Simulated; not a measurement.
# Li2Mn2O4, PBE with spin-orbit coupling: a self-consistent calculation at fixed positions

Program: an electronic-structure code (development build), plane waves with its own PAW datasets. The cell is strained, with displaced atoms. It was generated, and needn't be a real material.

## Input

Lengths are in Å, energies in eV and positions fractional. Keys for the starting density, mixing and convergence are left out.

```yaml
crystal:
  lattice:
    - [4.325565, -0.016664, 0.089346]
    - [-0.010219, 2.776998, -0.082705]
    - [0.112256, -0.169459, 5.883749]
  atoms:
    - { symbol: Li, position: [0.235072, 0.271782, 0.090264] }
    - { symbol: Li, position: [0.739538, 0.765996, 0.931781] }
    - { symbol: Mn, position: [0.250781, 0.242382, 0.630273], spin: 4.5, spin_axis: [0.01907, -0.02878, 0.9994] }
    - { symbol: Mn, position: [0.745657, 0.751725, 0.379004], spin: -4.5, spin_axis: [0.01907, -0.02878, 0.9994] }
    - { symbol: O, position: [0.772419, 0.242165, 0.140268] }
    - { symbol: O, position: [0.230808, 0.749732, 0.857025] }
    - { symbol: O, position: [0.773423, 0.250998, 0.601612] }
    - { symbol: O, position: [0.234957, 0.740407, 0.384582] }
kpoints:
  mp_grid: { grid: [4, 6, 3], shift: [0.0, 0.0, 0.0] }
magnetization:
  noncollinear: true
  spin_orbit: true
scf:
  occupations: { method: cold, width: 0.2818 }
hamiltonian:
  pseudopotentials: { kind: paw_fr }
  xc: pbe
basis:
  ecutwfc: 420
```

## Result

- Free energy: -10481.2333 eV per cell, -1310.1542 eV per atom (its zero depends on the PAW datasets)
- Energy extrapolated to zero smearing: -10481.2215 eV per cell
- Valence electrons: 60
- k-points at the start of the run: 72
- Spin: spinor wavefunctions
- Total spin moment of the cell: about (0.1, 0.0, 0.0) μB

Electrons near each atom are the smooth valence density's integral over a sphere (radii in Å: Li 1.40, Mn 1.40, O 0.95). The spheres may overlap, only waves up to 11 Å⁻¹ are summed, and the values aren't ionic charges. The spin moments are the program's own, under a smooth weight round each atom that overlaps its neighbours', so an atom can show some of a neighbour's spin and they needn't add up to the total.

| Atom | Electrons | Spin moment (x, y, z), μB |
|---|---|---|
| Li 1 | 3.63 | 0.00, 0.00, 0.00 |
| Li 2 | 3.82 | 0.00, 0.00, 0.00 |
| Mn 3 | 15.15 | 3.13, -0.07, 0.06 |
| Mn 4 | 15.26 | -3.03, 0.07, -0.09 |
| O 5 | 5.74 | -0.31, 0.01, -0.01 |
| O 6 | 5.74 | 0.39, -0.01, 0.01 |
| O 7 | 5.75 | -0.14, 0.00, -0.01 |
| O 8 | 5.70 | 0.07, 0.00, 0.00 |

Long-wave Fourier components of the smooth valence density, as its integral over the cell times exp(-iG·r), in electrons:

| h k l | d, Å | Re | Im |
|---|---|---|---|
| 0 0 1 | 5.873 | -15.8 | -0.10 |
| 1 0 0 | 4.323 | 2.34 | -0.05 |
| 1 0 1 | 3.549 | 15.7 | -0.43 |
| 1 0 -1 | 3.418 | -15.0 | -0.53 |
| 0 0 2 | 2.936 | 1.84 | -0.17 |
| 0 1 0 | 2.773 | 0.45 | -0.01 |
| 0 1 -1 | 2.566 | -10.4 | -0.54 |
| 1 0 2 | 2.475 | -5.83 | 1.55 |
| 0 1 1 | 2.453 | 9.89 | 0.34 |
| 1 0 -2 | 2.386 | 5.81 | 2.86 |
| 1 -1 0 | 2.341 | 5.99 | 1.19 |
| 1 1 0 | 2.328 | -6.08 | -0.26 |
| 1 -1 1 | 2.229 | -6.85 | 0.83 |
| 1 1 -1 | 2.185 | 7.54 | 0.86 |

This state isn't known to be the ground state.
